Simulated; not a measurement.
# Sn6Sm8, PBE: a self-consistent calculation at fixed positions

Program: an electronic-structure code (development build), plane waves with its own PAW datasets. The cell is strained, with displaced atoms. It was generated, and needn't be a real material.

## Input

Lengths are in Å, energies in eV and positions fractional. Keys for the starting density, mixing and convergence are left out.

```yaml
crystal:
  lattice:
    - [-4.58648, 4.572666, 4.581623]
    - [4.563752, -4.58757, 4.573799]
    - [4.585085, 4.586175, -4.596527]
  atoms:
    - { symbol: Sn, position: [0.31228, 0.666035, 0.401434] }
    - { symbol: Sn, position: [0.351587, 0.212673, 0.591736] }
    - { symbol: Sn, position: [0.745036, 0.862849, 0.151602] }
    - { symbol: Sn, position: [0.131977, 0.776451, 0.918206] }
    - { symbol: Sn, position: [0.589722, 0.371289, 0.215168] }
    - { symbol: Sn, position: [0.891747, 0.119955, 0.752077] }
    - { symbol: Sm, position: [0.114924, 0.115432, 0.134876] }
    - { symbol: Sm, position: [0.879734, 0.497715, 0.025611] }
    - { symbol: Sm, position: [0.484546, 0.977426, 0.339957] }
    - { symbol: Sm, position: [0.00185, 0.839789, 0.499604] }
    - { symbol: Sm, position: [0.355196, 0.51025, 0.02069] }
    - { symbol: Sm, position: [0.666926, 0.66028, 0.687798] }
    - { symbol: Sm, position: [0.010592, 0.371766, 0.466154] }
    - { symbol: Sm, position: [0.473088, 0.954747, 0.810863] }
kpoints:
  mp_grid: { grid: [3, 3, 3], shift: [0.0, 0.0, 0.0] }
magnetization:
  spin_polarized: false
scf:
  occupations: { method: fermi_dirac }
  lower_state_search: "off"
hamiltonian:
  pseudopotentials: { kind: paw }
  xc: pbe
basis:
  ecutwfc: 420
```

## Result

- Free energy: -102071.9660 eV per cell, -7290.8547 eV per atom (its zero depends on the PAW datasets)
- Energy extrapolated to zero smearing: -102068.9966 eV per cell
- Valence electrons: 212
- k-points at the start of the run: 14
- Spin: not polarised

Electrons near each atom are the smooth valence density's integral over a sphere (radii in Å: Sn 1.40, Sm 1.40). The spheres may overlap, only waves up to 11 Å⁻¹ are summed, and the values aren't ionic charges.

| Atom | Electrons |
|---|---|
| Sn 1 | 12.65 |
| Sn 2 | 12.42 |
| Sn 3 | 12.49 |
| Sn 4 | 12.55 |
| Sn 5 | 12.41 |
| Sn 6 | 12.42 |
| Sm 7 | 13.86 |
| Sm 8 | 13.74 |
| Sm 9 | 13.89 |
| Sm 10 | 13.82 |
| Sm 11 | 13.84 |
| Sm 12 | 13.76 |
| Sm 13 | 13.70 |
| Sm 14 | 13.80 |

Long-wave Fourier components of the smooth valence density, as its integral over the cell times exp(-iG·r), in electrons:

| h k l | d, Å | Re | Im |
|---|---|---|---|
| 1 0 -1 | 6.488 | 5.91 | 2.83 |
| 0 1 -1 | 6.486 | -3.28 | -5.11 |
| 1 -1 0 | 6.474 | 2.17 | 1.66 |
| 0 0 1 | 6.472 | 2.01 | -7.52 |
| 1 0 0 | 6.465 | 0.26 | -7.08 |
| 0 1 0 | 6.455 | 7.37 | 13.5 |
| 1 -1 1 | 4.579 | 3.47 | -1.51 |
| 1 1 -1 | 4.578 | 5.85 | 3.15 |
| 1 -1 -1 | 4.574 | 3.23 | -2.41 |
| 1 1 -2 | 3.748 | 4.90 | 5.01 |
| 0 1 -2 | 3.745 | -11.1 | 1.52 |
| 1 0 -2 | 3.744 | 14.5 | -24.1 |
| 2 -1 -1 | 3.741 | 3.68 | 3.23 |
| 2 0 -1 | 3.740 | -5.66 | -5.90 |

This state isn't known to be the ground state.
